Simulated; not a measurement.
# Tm4Nd2Pt4, a composed functional: a self-consistent calculation at fixed positions

Program: an electronic-structure code (development build), plane waves with its own PAW datasets. The cell is a known structure type with other elements put in, at an estimated volume. It was generated, and needn't be a real material.

## Input

Lengths are in Å, energies in eV and positions fractional. Keys for the starting density, mixing and convergence are left out.

```yaml
crystal:
  lattice:
    - [4.294787, 0.0, 0.0]
    - [0.0, 4.294787, 0.0]
    - [0.0, 0.0, 10.463701]
  atoms:
    - { symbol: Tm, position: [0.75, 0.25, 0.5] }
    - { symbol: Tm, position: [0.25, 0.75, 0.5] }
    - { symbol: Tm, position: [0.25, 0.25, 0.8764] }
    - { symbol: Tm, position: [0.75, 0.75, 0.1236] }
    - { symbol: Nd, position: [0.25, 0.25, 0.2423] }
    - { symbol: Nd, position: [0.75, 0.75, 0.7577] }
    - { symbol: Pt, position: [0.75, 0.25, 0.0] }
    - { symbol: Pt, position: [0.25, 0.75, 0.0] }
    - { symbol: Pt, position: [0.25, 0.25, 0.6261] }
    - { symbol: Pt, position: [0.75, 0.75, 0.3739] }
kpoints:
  mp_grid: { grid: [4, 4, 2], shift: [0.0, 0.0, 0.5] }
magnetization:
  spin_polarized: false
scf:
  occupations: { method: fermi_dirac }
hamiltonian:
  pseudopotentials: { kind: paw }
  xc: { exchange: r2scan, correlation: pbe }
basis:
  ecutwfc: 500
```

## Result

- Free energy: -116502.9855 eV per cell, -11650.2985 eV per atom (its zero depends on the PAW datasets)
- Energy extrapolated to zero smearing: -116502.1502 eV per cell
- Valence electrons: 192
- k-points at the start of the run: 16 (the crystal's symmetry wasn't imposed)
- Spin: not polarised

Electrons near each atom are the smooth valence density's integral over a sphere (radii in Å: Tm 1.40, Nd 1.40, Pt 1.40). The spheres may overlap, only waves up to 11 Å⁻¹ are summed, and the values aren't ionic charges.

| Atom | Electrons |
|---|---|
| Tm 1 | 21.65 |
| Tm 2 | 21.65 |
| Tm 3 | 21.65 |
| Tm 4 | 21.65 |
| Nd 5 | 11.58 |
| Nd 6 | 11.58 |
| Pt 7 | 17.48 |
| Pt 8 | 17.48 |
| Pt 9 | 17.58 |
| Pt 10 | 17.58 |

Long-wave Fourier components of the smooth valence density, as its integral over the cell times exp(-iG·r), in electrons:

| h k l | d, Å | Re | Im |
|---|---|---|---|
| 0 0 1 | 10.464 | -1.17 | 0.00 |
| 0 0 2 | 5.232 | 49.4 | 0.00 |
| 0 1 1 | 3.973 | 27.1 | 0.00 |
| 0 1 -1 | 3.973 | -27.1 | 0.00 |
| 1 0 1 | 3.973 | 27.1 | 0.00 |
| 1 0 -1 | 3.973 | -27.1 | 0.00 |
| 0 0 3 | 3.488 | -17.4 | 0.00 |
| 0 1 2 | 3.320 | 8.13 | 0.00 |
| 0 1 -2 | 3.320 | -8.13 | 0.00 |
| 1 0 2 | 3.320 | 8.13 | 0.00 |
| 1 0 -2 | 3.320 | -8.13 | 0.00 |
| 1 1 0 | 3.037 | -13.1 | 0.00 |
| 1 -1 0 | 3.037 | 13.1 | 0.00 |
| 1 1 1 | 2.917 | -17.6 | 0.00 |

This state isn't known to be the ground state.
